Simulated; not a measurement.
# Au2Fe2O6, a composed functional: a self-consistent calculation at fixed positions

Program: an electronic-structure code (development build), plane waves with its own PAW datasets. The cell is a known structure type with other elements put in, at an estimated volume. It was generated, and needn't be a real material.

## Input

Lengths are in Å, energies in eV and positions fractional. Keys for the starting density, mixing and convergence are left out.

```yaml
crystal:
  lattice:
    - [5.25656027, 0.0, 0.0]
    - [-2.62828013, 4.55232536, 0.0]
    - [-2.62828013, 1.51744483, 4.35624312]
  atoms:
    - { symbol: Au, position: [0.0, 0.0, 0.0], spin: 0.0 }
    - { symbol: Au, position: [0.5, 0.5, 0.5], spin: 0.0 }
    - { symbol: Fe, position: [0.22109, 0.77891, 0.66327], spin: 4.0 }
    - { symbol: Fe, position: [0.72109, 0.27891, 0.16327], spin: 4.0 }
    - { symbol: O, position: [0.3983, 0.06511, 0.85702], spin: 0.0 }
    - { symbol: O, position: [0.93489, 0.47617, 0.85702], spin: 0.0 }
    - { symbol: O, position: [0.52383, 0.6017, 0.85702], spin: 0.0 }
    - { symbol: O, position: [0.43489, 0.1017, 0.35702], spin: 0.0 }
    - { symbol: O, position: [0.02383, 0.56511, 0.35702], spin: 0.0 }
    - { symbol: O, position: [0.8983, 0.97617, 0.35702], spin: 0.0 }
kpoints:
  mp_grid: { grid: [4, 4, 4], shift: [0.0, 0.0, 0.5] }
magnetization:
  spin_polarized: true
scf:
  occupations: { method: fermi_dirac }
hamiltonian:
  pseudopotentials: { kind: paw }
  xc:
    exchange: { pbe: { weight: 1.0, kappa: 0.978, mu: 0.121 } }
    correlation: { pbe: 1.0 }
basis:
  ecutwfc: 420
```

## Result

- Free energy: -38210.5533 eV per cell, -3821.0553 eV per atom (its zero depends on the PAW datasets)
- Energy extrapolated to zero smearing: -38210.3971 eV per cell
- Valence electrons: 106
- k-points at the start of the run: 10
- Spin: collinear
- Total spin moment of the cell: about 4.8 μB

Electrons near each atom are the smooth valence density's integral over a sphere (radii in Å: Au 1.40, Fe 1.40, O 0.95). The spheres may overlap, only waves up to 11 Å⁻¹ are summed, and the values aren't ionic charges. The spin moments are the program's own, from other spheres that don't overlap.

| Atom | Electrons | Spin moment, μB |
|---|---|---|
| Au 1 | 17.83 | -0.05 |
| Au 2 | 17.83 | -0.05 |
| Fe 3 | 16.98 | 2.02 |
| Fe 4 | 16.98 | 2.02 |
| O 5 | 5.62 | 0.04 |
| O 6 | 5.62 | 0.04 |
| O 7 | 5.62 | 0.04 |
| O 8 | 5.62 | 0.04 |
| O 9 | 5.62 | 0.04 |
| O 10 | 5.62 | 0.04 |

Long-wave Fourier components of the smooth valence density, as its integral over the cell times exp(-iG·r), in electrons:

| h k l | d, Å | Re | Im |
|---|---|---|---|
| 0 1 1 | 3.735 | -1.81 | -15.2 |
| 1 0 -1 | 3.735 | -1.81 | 15.2 |
| 1 -1 0 | 3.735 | -1.81 | -15.2 |
| 0 1 -1 | 2.654 | 32.4 | -8.10 |
| 1 0 1 | 2.654 | 32.4 | 8.10 |
| 1 -1 -2 | 2.654 | 32.4 | -8.10 |
| 2 -1 -1 | 2.628 | 32.4 | 0.00 |
| 1 1 0 | 2.628 | 32.4 | 0.00 |
| 1 -2 -1 | 2.628 | 32.4 | 0.00 |
| 1 1 -1 | 2.250 | -7.88 | -6.22 |
| 1 -2 -2 | 2.250 | -7.88 | -6.22 |
| 2 -1 -2 | 2.250 | 7.88 | 6.22 |
| 1 1 1 | 2.250 | 7.88 | -6.22 |
| 1 -2 0 | 2.250 | 7.88 | -6.22 |

This state isn't known to be the ground state.
